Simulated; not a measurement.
# B4Zr2, PBE: a self-consistent calculation at fixed positions

Program: an electronic-structure code (development build), plane waves with its own PAW datasets. The cell is a known structure type with other elements put in, at an estimated volume. It was generated, and needn't be a real material.

## Input

Lengths are in Å, energies in eV and positions fractional. Keys for the starting density, mixing and convergence are left out.

```yaml
crystal:
  lattice:
    - [3.100616, 0.0, 0.0]
    - [1.550308, -6.126688, 0.0]
    - [0.0, 0.0, -3.077132]
  atoms:
    - { symbol: B, position: [0.75, 0.5, 0.75] }
    - { symbol: B, position: [0.25, 0.5, 0.25] }
    - { symbol: Zr, position: [0.106, 0.788, 0.75] }
    - { symbol: Zr, position: [0.894, 0.212, 0.25] }
    - { symbol: B, position: [0.441, 0.118, 0.75] }
    - { symbol: B, position: [0.559, 0.882, 0.25] }
kpoints:
  mp_grid: { grid: [6, 3, 6], shift: [0.5, 0.5, 0.5] }
magnetization:
  spin_polarized: false
scf:
  occupations: { method: fermi_dirac, width: 0.0356 }
  lower_state_search: "off"
hamiltonian:
  pseudopotentials: { kind: paw }
  xc: pbe
basis:
  ecutwfc: 420
```

## Result

- Free energy: -8987.2533 eV per cell, -1497.8755 eV per atom (its zero depends on the PAW datasets)
- Energy extrapolated to zero smearing: -8987.2414 eV per cell
- Valence electrons: 36
- k-points at the start of the run: 27
- Spin: not polarised

Electrons near each atom are the smooth valence density's integral over a sphere (radii in Å: B 1.15, Zr 1.40). The spheres may overlap, only waves up to 11 Å⁻¹ are summed, and the values aren't ionic charges.

| Atom | Electrons |
|---|---|
| B 1 | 2.85 |
| B 2 | 2.85 |
| Zr 3 | 10.95 |
| Zr 4 | 10.95 |
| B 5 | 3.13 |
| B 6 | 3.13 |

Long-wave Fourier components of the smooth valence density, as its integral over the cell times exp(-iG·r), in electrons:

| h k l | d, Å | Re | Im |
|---|---|---|---|
| 0 1 0 | 6.127 | 3.44 | 0.00 |
| 0 2 0 | 3.063 | -8.03 | 0.00 |
| 1 0 0 | 3.006 | 6.85 | 0.00 |
| 1 1 0 | 3.006 | 6.86 | 0.00 |
| 0 1 1 | 2.750 | -8.79 | 0.00 |
| 0 1 -1 | 2.750 | 8.79 | 0.00 |
| 1 2 0 | 2.470 | -4.61 | 0.00 |
| 1 -1 0 | 2.470 | -4.62 | 0.00 |
| 0 2 1 | 2.171 | -2.03 | 0.00 |
| 0 2 -1 | 2.171 | 2.03 | 0.00 |
| 1 0 1 | 2.150 | 3.74 | 0.00 |
| 1 0 -1 | 2.150 | -3.74 | 0.00 |
| 1 1 1 | 2.150 | -3.75 | 0.00 |
| 1 1 -1 | 2.150 | 3.75 | 0.00 |

This state isn't known to be the ground state.
